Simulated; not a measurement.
# Au2K2Sn2, PBE: a self-consistent calculation at fixed positions

Program: an electronic-structure code (development build), plane waves with its own PAW datasets. The cell is a known structure type with other elements put in, at an estimated volume. It was generated, and needn't be a real material.

## Input

Lengths are in Å, energies in eV and positions fractional. Keys for the starting density, mixing and convergence are left out.

```yaml
crystal:
  lattice:
    - [2.268203, 3.928639, 0.0]
    - [-2.268203, 3.928639, 0.0]
    - [0.0, 0.0, 9.51415]
  atoms:
    - { symbol: Au, position: [0.3333, 0.3334, 0.25] }
    - { symbol: Au, position: [0.6666, 0.6667, 0.75] }
    - { symbol: K, position: [0.0, 0.0, 0.0] }
    - { symbol: K, position: [0.0, 0.0, 0.5] }
    - { symbol: Sn, position: [0.3333, 0.3334, 0.75] }
    - { symbol: Sn, position: [0.6666, 0.6667, 0.25] }
kpoints:
  mp_grid: { grid: [5, 5, 2], shift: [0.0, 0.0, 0.0] }
magnetization:
  spin_polarized: false
scf:
  occupations: { method: fermi_dirac }
  lower_state_search: "off"
hamiltonian:
  pseudopotentials: { kind: paw }
  xc: pbe
basis:
  ecutwfc: 420
```

## Result

- Free energy: -41423.7179 eV per cell, -6903.9530 eV per atom (its zero depends on the PAW datasets)
- Energy extrapolated to zero smearing: -41423.6388 eV per cell
- Valence electrons: 84
- k-points at the start of the run: 18
- Spin: not polarised

Electrons near each atom are the smooth valence density's integral over a sphere (radii in Å: Au 1.40, K 1.40, Sn 1.40). The spheres may overlap, only waves up to 11 Å⁻¹ are summed, and the values aren't ionic charges.

| Atom | Electrons |
|---|---|
| Au 1 | 17.97 |
| Au 2 | 17.97 |
| K 3 | 7.87 |
| K 4 | 7.87 |
| Sn 5 | 12.37 |
| Sn 6 | 12.37 |

Long-wave Fourier components of the smooth valence density, as its integral over the cell times exp(-iG·r), in electrons:

| h k l | d, Å | Re | Im |
|---|---|---|---|
| 0 0 2 | 4.757 | -39.4 | 0.00 |
| 0 1 0 | 3.929 | -11.7 | 0.01 |
| 1 0 0 | 3.929 | -11.7 | -0.01 |
| 1 1 0 | 3.929 | -11.7 | 0.00 |
| 0 1 1 | 3.631 | -7.19 | 0.00 |
| 0 1 -1 | 3.631 | 7.19 | 0.00 |
| 1 0 1 | 3.631 | -7.19 | 0.00 |
| 1 0 -1 | 3.631 | 7.19 | 0.00 |
| 1 1 1 | 3.631 | 7.19 | 0.00 |
| 1 1 -1 | 3.631 | -7.19 | 0.00 |
| 0 1 2 | 3.029 | 30.1 | -0.01 |
| 0 1 -2 | 3.029 | 30.1 | -0.01 |
| 1 0 2 | 3.029 | 30.1 | 0.01 |
| 1 0 -2 | 3.029 | 30.1 | 0.01 |

This state isn't known to be the ground state.
